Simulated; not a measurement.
# Sm4Fe8, r2SCAN: a self-consistent calculation at fixed positions

Program: an electronic-structure code (development build), plane waves with its own PAW datasets. The cell is strained, with displaced atoms. It was generated, and needn't be a real material.

## Input

Lengths are in Å, energies in eV and positions fractional. Keys for the starting density, mixing and convergence are left out.

```yaml
crystal:
  lattice:
    - [-3.879842, 7.750182, 3.876022]
    - [3.875009, -0.001445, 3.87408]
    - [3.874022, 3.87241, -0.000458]
  atoms:
    - { symbol: Sm, position: [0.988042, 0.94851, 0.028689] }
    - { symbol: Sm, position: [0.500496, 0.547517, 0.996551] }
    - { symbol: Sm, position: [0.148876, 0.412308, 0.228039] }
    - { symbol: Sm, position: [0.611327, 0.916075, 0.228567] }
    - { symbol: Fe, position: [0.324957, 0.944682, 0.686397] }
    - { symbol: Fe, position: [0.812875, 0.434028, 0.653539] }
    - { symbol: Fe, position: [0.083034, 0.711033, 0.622862] }
    - { symbol: Fe, position: [0.580596, 0.240931, 0.568484] }
    - { symbol: Fe, position: [0.320024, 0.948982, 0.114085] }
    - { symbol: Fe, position: [0.794543, 0.409858, 0.1766] }
    - { symbol: Fe, position: [0.310605, 0.48093, 0.558748] }
    - { symbol: Fe, position: [0.813884, 0.919547, 0.570763] }
kpoints:
  mp_grid: { grid: [2, 4, 4], shift: [0.0, 0.0, 0.0] }
magnetization:
  spin_polarized: false
scf:
  occupations: { method: fermi_dirac }
  lower_state_search: standard
hamiltonian:
  pseudopotentials: { kind: paw }
  xc: r2scan
basis:
  ecutwfc: 500
```

## Result

- Free energy: -68887.4905 eV per cell, -5740.6242 eV per atom (its zero depends on the PAW datasets)
- Energy extrapolated to zero smearing: -68886.8184 eV per cell
- Valence electrons: 192
- k-points at the start of the run: 20
- Spin: not polarised

Electrons near each atom are the smooth valence density's integral over a sphere (radii in Å: Sm 1.40, Fe 1.40). The spheres may overlap, only waves up to 11 Å⁻¹ are summed, and the values aren't ionic charges.

| Atom | Electrons |
|---|---|
| Sm 1 | 13.72 |
| Sm 2 | 13.78 |
| Sm 3 | 13.74 |
| Sm 4 | 13.75 |
| Fe 5 | 15.55 |
| Fe 6 | 15.41 |
| Fe 7 | 15.37 |
| Fe 8 | 15.57 |
| Fe 9 | 15.57 |
| Fe 10 | 15.56 |
| Fe 11 | 15.51 |
| Fe 12 | 15.45 |

Long-wave Fourier components of the smooth valence density, as its integral over the cell times exp(-iG·r), in electrons:

| h k l | d, Å | Re | Im |
|---|---|---|---|
| 1 0 0 | 8.953 | -5.76 | -0.20 |
| 0 1 0 | 4.673 | -2.37 | 7.89 |
| 0 1 1 | 4.673 | 1.07 | 6.20 |
| 1 0 1 | 4.671 | 2.45 | -3.57 |
| 2 0 0 | 4.476 | -21.3 | 13.3 |
| 1 -1 0 | 4.475 | -21.3 | -15.4 |
| 0 0 1 | 4.473 | -17.6 | 3.53 |
| 1 1 1 | 4.473 | -4.86 | -23.8 |
| 1 -1 -1 | 3.876 | -9.77 | 1.40 |
| 1 1 0 | 3.875 | 11.6 | 5.26 |
| 2 0 1 | 3.874 | 4.36 | 1.77 |
| 2 -1 0 | 3.557 | 9.93 | -1.76 |
| 1 0 -1 | 3.556 | -5.05 | -7.82 |
| 2 1 1 | 3.555 | 1.59 | 7.29 |

This state isn't known to be the ground state.
